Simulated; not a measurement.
# ZrF6Cs2, PBE: a self-consistent calculation at fixed positions

Program: an electronic-structure code (development build), plane waves with its own PAW datasets. The cell is strained, with displaced atoms. It was generated, and needn't be a real material.

## Input

Lengths are in Å, energies in eV and positions fractional. Keys for the starting density, mixing and convergence are left out.

```yaml
crystal:
  lattice:
    - [3.236758, 5.613276, 0.006028]
    - [-3.268872, 5.631817, -0.005099]
    - [0.008697, 0.000419, 5.080635]
  atoms:
    - { symbol: Zr, position: [0.975641, 0.021237, 0.974971] }
    - { symbol: F, position: [0.167347, 0.694983, 0.216207] }
    - { symbol: F, position: [0.142419, 0.165573, 0.236708] }
    - { symbol: F, position: [0.672098, 0.164648, 0.204732] }
    - { symbol: F, position: [0.842047, 0.327097, 0.814383] }
    - { symbol: F, position: [0.314635, 0.826696, 0.781912] }
    - { symbol: F, position: [0.808917, 0.845528, 0.816699] }
    - { symbol: Cs, position: [0.342591, 0.329204, 0.66261] }
    - { symbol: Cs, position: [0.651626, 0.693949, 0.319625] }
kpoints:
  mp_grid: { grid: [3, 3, 4], shift: [0.0, 0.0, 0.0] }
magnetization:
  spin_polarized: false
scf:
  occupations: { method: fermi_dirac }
  lower_state_search: "off"
hamiltonian:
  pseudopotentials: { kind: paw }
  xc: pbe
basis:
  ecutwfc: 420
```

## Result

- Free energy: -20388.8902 eV per cell, -2265.4322 eV per atom (its zero depends on the PAW datasets)
- Energy extrapolated to zero smearing: -20388.8902 eV per cell
- Valence electrons: 72
- k-points at the start of the run: 19
- Spin: not polarised

Electrons near each atom are the smooth valence density's integral over a sphere (radii in Å: Zr 1.40, F 0.96, Cs 1.40). The spheres may overlap, only waves up to 11 Å⁻¹ are summed, and the values aren't ionic charges.

| Atom | Electrons |
|---|---|
| Zr 1 | 10.16 |
| F 2 | 6.67 |
| F 3 | 6.67 |
| F 4 | 6.70 |
| F 5 | 6.74 |
| F 6 | 6.68 |
| F 7 | 6.69 |
| Cs 8 | 6.69 |
| Cs 9 | 6.70 |

Long-wave Fourier components of the smooth valence density, as its integral over the cell times exp(-iG·r), in electrons:

| h k l | d, Å | Re | Im |
|---|---|---|---|
| 0 1 0 | 5.645 | 12.1 | -0.43 |
| 1 1 0 | 5.622 | 11.6 | -0.40 |
| 1 0 0 | 5.617 | 9.60 | 1.69 |
| 0 0 1 | 5.081 | 13.3 | 0.09 |
| 0 1 -1 | 3.782 | 12.7 | -0.35 |
| 1 0 1 | 3.774 | 8.19 | 4.63 |
| 0 1 1 | 3.771 | 7.76 | -0.41 |
| 1 1 1 | 3.770 | 13.4 | 0.84 |
| 1 1 -1 | 3.769 | 9.02 | 0.50 |
| 1 0 -1 | 3.762 | 14.1 | 4.69 |
| 1 2 0 | 3.256 | 1.93 | 0.44 |
| 1 -1 0 | 3.253 | 1.26 | 3.91 |
| 2 1 0 | 3.240 | 2.10 | -5.00 |
| 0 2 0 | 2.822 | -15.5 | 0.07 |

This state isn't known to be the ground state.
